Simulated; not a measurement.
# CoC2N2Pb2, a composed functional: a self-consistent calculation at fixed positions

Program: an electronic-structure code (development build), plane waves with its own PAW datasets. The cell is a known structure type with other elements put in, then strained and with its atoms displaced. It was generated, and needn't be a real material.

## Input

Lengths are in Å, energies in eV and positions fractional. Keys for the starting density, mixing and convergence are left out.

```yaml
crystal:
  lattice:
    - [0.030318, 4.134512, 0.053953]
    - [5.612999, -2.024137, -0.0866]
    - [1.85708, -0.072191, -6.514723]
  atoms:
    - { symbol: Co, position: [0.994319, 0.996381, 0.992815] }
    - { symbol: C, position: [0.77965, 0.528564, 0.778235] }
    - { symbol: C, position: [0.230415, 0.469752, 0.222064] }
    - { symbol: "N", position: [0.873991, 0.727214, 0.824239] }
    - { symbol: "N", position: [0.14007, 0.273488, 0.164566] }
    - { symbol: Pb, position: [0.607245, 0.238644, 0.736971] }
    - { symbol: Pb, position: [0.376247, 0.764822, 0.260414] }
kpoints:
  mp_grid: { grid: [5, 4, 3], shift: [0.5, 0.0, 0.5] }
magnetization:
  spin_polarized: false
scf:
  occupations: { method: fermi_dirac }
  lower_state_search: "off"
hamiltonian:
  pseudopotentials: { kind: paw }
  xc: { exchange: r2scan, correlation: pbe }
basis:
  ecutwfc: 500
```

## Result

- Free energy: -30230.4192 eV per cell, -4318.6313 eV per atom (its zero depends on the PAW datasets)
- Energy extrapolated to zero smearing: -30230.3752 eV per cell
- Valence electrons: 63
- k-points at the start of the run: 31
- Spin: not polarised

Electrons near each atom are the smooth valence density's integral over a sphere (radii in Å: Co 1.39, C 1.06, N 1.02, Pb 1.40). The spheres may overlap, only waves up to 11 Å⁻¹ are summed, and the values aren't ionic charges.

| Atom | Electrons |
|---|---|
| Co 1 | 16.35 |
| C 2 | 4.79 |
| C 3 | 4.67 |
| N 4 | 5.10 |
| N 5 | 5.02 |
| Pb 6 | 12.59 |
| Pb 7 | 12.55 |

Long-wave Fourier components of the smooth valence density, as its integral over the cell times exp(-iG·r), in electrons:

| h k l | d, Å | Re | Im |
|---|---|---|---|
| 0 0 1 | 6.493 | 19.6 | 0.85 |
| 0 1 0 | 5.395 | 9.50 | 0.29 |
| 0 1 1 | 4.890 | 25.5 | 0.69 |
| 1 0 0 | 3.888 | 6.09 | -0.49 |
| 1 -1 0 | 3.832 | 5.64 | -0.88 |
| 0 1 -1 | 3.668 | 1.76 | -0.19 |
| 1 -1 -1 | 3.498 | -5.30 | -0.64 |
| 1 0 1 | 3.456 | -4.21 | 0.66 |
| 0 0 2 | 3.247 | -11.5 | 0.67 |
| 1 0 -1 | 3.227 | 36.2 | -0.31 |
| 0 1 2 | 3.215 | 8.13 | 1.10 |
| 1 -1 1 | 3.132 | 35.8 | 1.35 |
| 0 2 1 | 2.788 | 16.4 | 1.04 |
| 1 1 0 | 2.743 | 13.6 | 1.28 |

This state isn't known to be the ground state.
